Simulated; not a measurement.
# C16Li16, r2SCAN: a self-consistent calculation at fixed positions

Program: an electronic-structure code (development build), plane waves with its own PAW datasets. The cell is a slab in vacuum. It was generated, and needn't be a real material.

## Input

Lengths are in Å, energies in eV and positions fractional. Keys for the starting density, mixing and convergence are left out.

```yaml
crystal:
  lattice:
    - [4.03657, 0.0, 0.0]
    - [-1.179885, 3.904497, 0.0]
    - [0.0, 0.0, 33.758009]
  atoms:
    - { symbol: C, position: [0.401676, 0.851685, 0.07905] }
    - { symbol: C, position: [0.698692, 0.552702, 0.167413] }
    - { symbol: C, position: [0.005906, 0.248564, 0.256242] }
    - { symbol: C, position: [0.308646, 0.912824, 0.344325] }
    - { symbol: C, position: [0.619431, 0.614384, 0.434968] }
    - { symbol: C, position: [0.912079, 0.296, 0.523375] }
    - { symbol: C, position: [0.226763, 0.990932, 0.612359] }
    - { symbol: C, position: [0.526682, 0.672526, 0.70226] }
    - { symbol: C, position: [0.141958, 0.599018, 0.078286] }
    - { symbol: C, position: [0.444464, 0.285097, 0.167148] }
    - { symbol: C, position: [0.752937, 0.969332, 0.257909] }
    - { symbol: C, position: [0.054586, 0.663322, 0.346158] }
    - { symbol: C, position: [0.355854, 0.354186, 0.434401] }
    - { symbol: C, position: [0.678961, 0.049762, 0.522924] }
    - { symbol: C, position: [0.980747, 0.737167, 0.612336] }
    - { symbol: C, position: [0.271005, 0.415429, 0.702177] }
    - { symbol: Li, position: [0.302944, 0.698081, 0.009946] }
    - { symbol: Li, position: [0.607583, 0.396801, 0.101356] }
    - { symbol: Li, position: [0.907293, 0.089421, 0.189737] }
    - { symbol: Li, position: [0.211493, 0.753076, 0.27935] }
    - { symbol: Li, position: [0.513505, 0.4459, 0.366213] }
    - { symbol: Li, position: [0.825299, 0.135737, 0.456081] }
    - { symbol: Li, position: [0.125981, 0.82365, 0.543735] }
    - { symbol: Li, position: [0.430349, 0.515324, 0.632832] }
    - { symbol: Li, position: [0.927473, 0.056227, 0.058003] }
    - { symbol: Li, position: [0.240322, 0.754381, 0.147354] }
    - { symbol: Li, position: [0.537164, 0.438162, 0.236715] }
    - { symbol: Li, position: [0.857043, 0.141726, 0.324144] }
    - { symbol: Li, position: [0.152229, 0.815151, 0.412998] }
    - { symbol: Li, position: [0.465314, 0.507951, 0.501683] }
    - { symbol: Li, position: [0.77332, 0.203449, 0.591832] }
    - { symbol: Li, position: [0.072693, 0.867611, 0.681715] }
kpoints:
  mp_grid: { grid: [5, 5, 1], shift: [0.5, 0.5, 0.0] }
magnetization:
  spin_polarized: false
scf:
  occupations: { method: cold, width: 0.1558 }
  lower_state_search: "off"
hamiltonian:
  pseudopotentials: { kind: paw }
  xc: r2scan
basis:
  ecutwfc: 500
```

## Result

- Free energy: -7305.1131 eV per cell, -228.2848 eV per atom (its zero depends on the PAW datasets)
- Energy extrapolated to zero smearing: -7305.1157 eV per cell
- Valence electrons: 112
- k-points at the start of the run: 13
- Spin: not polarised

Electrons near each atom are the smooth valence density's integral over a sphere (radii in Å: C 1.06, Li 1.40). The spheres may overlap, only waves up to 11 Å⁻¹ are summed, and the values aren't ionic charges.

| Atom | Electrons |
|---|---|
| C 1 | 4.29 |
| C 2 | 4.23 |
| C 3 | 4.17 |
| C 4 | 4.35 |
| C 5 | 4.22 |
| C 6 | 4.51 |
| C 7 | 4.37 |
| C 8 | 4.09 |
| C 9 | 4.29 |
| C 10 | 4.24 |
| C 11 | 4.15 |
| C 12 | 4.35 |
| C 13 | 4.22 |
| C 14 | 4.51 |
| C 15 | 4.38 |
| C 16 | 4.09 |
| Li 17 | 2.37 |
| Li 18 | 2.93 |
| Li 19 | 2.92 |
| Li 20 | 2.99 |
| Li 21 | 2.91 |
| Li 22 | 2.96 |
| Li 23 | 2.89 |
| Li 24 | 2.91 |
| Li 25 | 2.82 |
| Li 26 | 2.95 |
| Li 27 | 2.95 |
| Li 28 | 2.94 |
| Li 29 | 2.93 |
| Li 30 | 2.91 |
| Li 31 | 2.91 |
| Li 32 | 2.83 |

Long-wave Fourier components of the smooth valence density, as its integral over the cell times exp(-iG·r), in electrons:

| h k l | d, Å | Re | Im |
|---|---|---|---|
| 0 0 1 | 33.758 | -27.1 | -28.3 |
| 0 0 2 | 16.879 | 0.73 | -23.4 |
| 0 0 3 | 11.253 | 4.67 | -4.52 |
| 0 0 4 | 8.440 | -5.09 | -0.36 |
| 0 0 5 | 6.752 | -6.96 | -5.53 |
| 0 0 6 | 5.626 | -0.75 | -4.77 |
| 0 0 7 | 4.823 | 0.09 | -0.29 |
| 0 0 8 | 4.220 | -4.48 | 3.01 |
| 0 1 0 | 3.905 | -3.50 | 5.76 |
| 0 1 1 | 3.879 | -4.26 | 2.17 |
| 0 1 -1 | 3.879 | 1.18 | 2.65 |
| 1 0 0 | 3.864 | -1.14 | -5.88 |
| 1 0 1 | 3.839 | 0.80 | -1.92 |
| 1 0 -1 | 3.839 | -6.01 | -2.66 |

This state isn't known to be the ground state.
